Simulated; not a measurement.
# Ge2Ba3O8, revPBE: a self-consistent calculation at fixed positions

Program: an electronic-structure code (development build), plane waves with its own PAW datasets. The cell is a known structure type with other elements put in, at an estimated volume. It was generated, and needn't be a real material.

## Input

Lengths are in Å, energies in eV and positions fractional. Keys for the starting density, mixing and convergence are left out.

```yaml
crystal:
  lattice:
    - [5.593511, 0.0, 0.0]
    - [-2.796755, 4.844129, 0.0]
    - [-2.796755, 1.61471, 6.987147]
  atoms:
    - { symbol: Ge, position: [0.4075, 0.5925, 0.2225] }
    - { symbol: Ge, position: [0.5925, 0.4075, 0.7775] }
    - { symbol: Ba, position: [0.0, 0.0, 0.0] }
    - { symbol: Ba, position: [0.2086, 0.7914, 0.6258] }
    - { symbol: Ba, position: [0.7914, 0.2086, 0.3742] }
    - { symbol: O, position: [0.3341, 0.6659, 0.0023] }
    - { symbol: O, position: [0.6659, 0.3341, 0.9977] }
    - { symbol: O, position: [0.2822, 0.7178, 0.2972] }
    - { symbol: O, position: [0.2822, 0.2672, 0.2972] }
    - { symbol: O, position: [0.7328, 0.7178, 0.2972] }
    - { symbol: O, position: [0.7178, 0.2822, 0.7028] }
    - { symbol: O, position: [0.2672, 0.2822, 0.7028] }
    - { symbol: O, position: [0.7178, 0.7328, 0.7028] }
kpoints:
  mp_grid: { grid: [4, 4, 3], shift: [0.5, 0.5, 0.0] }
magnetization:
  spin_polarized: false
scf:
  occupations: { method: fermi_dirac }
  lower_state_search: "off"
hamiltonian:
  pseudopotentials: { kind: paw }
  xc: revpbe
basis:
  ecutwfc: 420
```

## Result

- Free energy: -31013.9506 eV per cell, -2385.6885 eV per atom (its zero depends on the PAW datasets)
- Energy extrapolated to zero smearing: -31013.7146 eV per cell
- Valence electrons: 106
- k-points at the start of the run: 16
- Spin: not polarised

Electrons near each atom are the smooth valence density's integral over a sphere (radii in Å: Ge 1.40, Ba 1.40, O 0.95). The spheres may overlap, only waves up to 11 Å⁻¹ are summed, and the values aren't ionic charges.

| Atom | Electrons |
|---|---|
| Ge 1 | 18.62 |
| Ge 2 | 18.62 |
| Ba 3 | 7.39 |
| Ba 4 | 7.38 |
| Ba 5 | 7.38 |
| O 6 | 5.90 |
| O 7 | 5.90 |
| O 8 | 5.93 |
| O 9 | 5.93 |
| O 10 | 5.93 |
| O 11 | 5.93 |
| O 12 | 5.93 |
| O 13 | 5.93 |

Long-wave Fourier components of the smooth valence density, as its integral over the cell times exp(-iG·r), in electrons:

| h k l | d, Å | Re | Im |
|---|---|---|---|
| 0 0 1 | 6.987 | 2.55 | 0.00 |
| 0 1 0 | 4.720 | -21.0 | 0.00 |
| 1 0 0 | 4.720 | -21.0 | 0.00 |
| 1 -1 -1 | 4.720 | -21.0 | 0.00 |
| 0 1 1 | 4.397 | 11.0 | 0.00 |
| 1 0 -1 | 4.397 | 11.0 | 0.00 |
| 1 -1 0 | 4.397 | 11.0 | 0.00 |
| 0 1 -1 | 3.557 | -18.0 | 0.00 |
| 1 0 1 | 3.557 | -18.0 | 0.00 |
| 1 -1 -2 | 3.557 | -18.0 | 0.00 |
| 0 0 2 | 3.494 | -29.8 | 0.00 |
| 1 -1 1 | 3.170 | 24.5 | 0.00 |
| 0 1 2 | 3.170 | 24.5 | 0.00 |
| 1 0 -2 | 3.170 | 24.5 | 0.00 |

This state isn't known to be the ground state.
